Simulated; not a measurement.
# Ge4Ba2, a composed functional: a self-consistent calculation at fixed positions

Program: an electronic-structure code (development build), plane waves with its own PAW datasets. The cell is strained, with displaced atoms. It was generated, and needn't be a real material.

## Input

Lengths are in Å, energies in eV and positions fractional. Keys for the starting density, mixing and convergence are left out.

```yaml
crystal:
  lattice:
    - [0.017484, 4.643989, -0.008106]
    - [4.921238, 0.017484, -0.035823]
    - [2.52471, 2.34326, -7.422606]
  atoms:
    - { symbol: Ge, position: [0.400056, 0.408759, 0.159841] }
    - { symbol: Ge, position: [0.161336, 0.662897, 0.67438] }
    - { symbol: Ge, position: [0.325033, 0.813996, 0.343631] }
    - { symbol: Ge, position: [0.570506, 0.598949, 0.824366] }
    - { symbol: Ba, position: [0.988665, 0.012226, 0.990056] }
    - { symbol: Ba, position: [0.778908, 0.258977, 0.50575] }
kpoints:
  mp_grid: { grid: [2, 2, 1], shift: [0, 0, 0] }
magnetization:
  spin_polarized: false
scf:
  occupations: { method: cold, width: 0.0609 }
hamiltonian:
  pseudopotentials: { kind: paw }
  xc:
    exchange: pbe
    correlation: pbe
    exx: { coeff: 0.319, omega: 0.311 }
basis:
  ecutwfc: 420
```

## Result

The hybrid ran on the mesh above. Its free energy and density were then corrected to a 4×4×3 mesh, by adding the change that a PBE run showed between the two meshes.

- Free energy: -29098.6107 eV per cell, -4849.7685 eV per atom (its zero depends on the PAW datasets)
- Valence electrons: 76
- k-points at the start of the run: 4
- Spin: not polarised

Electrons near each atom are the smooth valence density's integral over a sphere (radii in Å: Ge 1.40, Ba 1.40). The spheres may overlap, only waves up to 11 Å⁻¹ are summed, and the values aren't ionic charges.

| Atom | Electrons |
|---|---|
| Ge 1 | 12.81 |
| Ge 2 | 13.00 |
| Ge 3 | 12.82 |
| Ge 4 | 12.98 |
| Ba 5 | 7.35 |
| Ba 6 | 7.39 |

Long-wave Fourier components of the smooth valence density, as its integral over the cell times exp(-iG·r), in electrons:

| h k l | d, Å | Re | Im |
|---|---|---|---|
| 0 0 1 | 7.400 | -0.34 | 2.16 |
| 0 1 1 | 4.690 | -14.2 | -14.5 |
| 0 1 0 | 4.649 | -15.3 | 14.8 |
| 1 0 1 | 4.435 | -15.1 | 12.2 |
| 1 0 0 | 4.427 | -12.1 | -15.8 |
| 0 0 2 | 3.700 | -12.1 | 0.34 |
| 0 1 2 | 3.510 | 2.48 | -4.88 |
| 0 1 -1 | 3.458 | 6.11 | 2.34 |
| 1 1 1 | 3.390 | 0.00 | 2.57 |
| 1 0 2 | 3.387 | 5.10 | 4.65 |
| 1 0 -1 | 3.376 | 3.82 | -3.61 |
| 1 -1 0 | 3.365 | -0.18 | 4.14 |
| 1 1 2 | 3.097 | 27.0 | 1.18 |
| 1 -1 -1 | 3.072 | 26.9 | 0.96 |

This state isn't known to be the ground state.
